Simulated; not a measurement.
# Tb4Pt4Zn4, PBE: a self-consistent calculation at fixed positions

Program: an electronic-structure code (development build), plane waves with its own PAW datasets. The cell is a known structure type with other elements put in, then strained and with its atoms displaced. It was generated, and needn't be a real material.

## Input

Lengths are in Å, energies in eV and positions fractional. Keys for the starting density, mixing and convergence are left out.

```yaml
crystal:
  lattice:
    - [6.870068, 0.026624, -0.066595]
    - [0.016214, 4.13305, 0.043328]
    - [-0.070289, 0.075092, 7.129987]
  atoms:
    - { symbol: Tb, position: [0.987714, 0.245069, 0.666914] }
    - { symbol: Tb, position: [0.490492, 0.756589, 0.167367] }
    - { symbol: Tb, position: [0.476405, 0.266875, 0.829164] }
    - { symbol: Tb, position: [0.007252, 0.754462, 0.301092] }
    - { symbol: Pt, position: [0.182828, 0.24857, 0.137632] }
    - { symbol: Pt, position: [0.288182, 0.751024, 0.646276] }
    - { symbol: Pt, position: [0.71309, 0.265953, 0.363431] }
    - { symbol: Pt, position: [0.805258, 0.760134, 0.849316] }
    - { symbol: Zn, position: [0.303714, 0.226438, 0.442746] }
    - { symbol: Zn, position: [0.22147, 0.769492, 0.911064] }
    - { symbol: Zn, position: [0.813235, 0.233555, 0.078548] }
    - { symbol: Zn, position: [0.659535, 0.755137, 0.609751] }
kpoints:
  mp_grid: { grid: [3, 4, 3], shift: [0.0, 0.5, 0.0] }
magnetization:
  spin_polarized: false
scf:
  occupations: { method: fermi_dirac }
  lower_state_search: "off"
hamiltonian:
  pseudopotentials: { kind: paw }
  xc: pbe
basis:
  ecutwfc: 420
```

## Result

- Free energy: -103124.5697 eV per cell, -8593.7141 eV per atom (its zero depends on the PAW datasets)
- Energy extrapolated to zero smearing: -103123.0573 eV per cell
- Valence electrons: 196
- k-points at the start of the run: 18
- Spin: not polarised

Electrons near each atom are the smooth valence density's integral over a sphere (radii in Å: Tb 1.40, Pt 1.40, Zn 1.40). The spheres may overlap, only waves up to 11 Å⁻¹ are summed, and the values aren't ionic charges.

| Atom | Electrons |
|---|---|
| Tb 1 | 17.18 |
| Tb 2 | 17.12 |
| Tb 3 | 17.20 |
| Tb 4 | 17.16 |
| Pt 5 | 17.35 |
| Pt 6 | 17.72 |
| Pt 7 | 17.28 |
| Pt 8 | 17.55 |
| Zn 9 | 11.85 |
| Zn 10 | 12.77 |
| Zn 11 | 12.04 |
| Zn 12 | 12.54 |

Long-wave Fourier components of the smooth valence density, as its integral over the cell times exp(-iG·r), in electrons:

| h k l | d, Å | Re | Im |
|---|---|---|---|
| 0 0 1 | 7.128 | 2.51 | 4.03 |
| 1 0 0 | 6.869 | 1.37 | -4.31 |
| 1 0 -1 | 4.995 | -4.86 | 4.30 |
| 1 0 1 | 4.898 | -2.41 | -6.42 |
| 0 1 0 | 4.132 | 3.61 | 0.15 |
| 0 1 1 | 3.608 | -9.79 | 3.32 |
| 0 0 2 | 3.564 | -24.4 | -6.34 |
| 1 1 0 | 3.554 | 4.81 | -6.74 |
| 0 1 -1 | 3.543 | 11.5 | 3.80 |
| 1 -1 0 | 3.528 | -0.51 | 3.27 |
| 2 0 0 | 3.434 | -14.5 | 5.72 |
| 1 -1 -1 | 3.198 | 3.06 | -3.24 |
| 1 1 1 | 3.191 | -0.92 | 0.49 |
| 1 0 -2 | 3.189 | 8.78 | -0.78 |

This state isn't known to be the ground state.
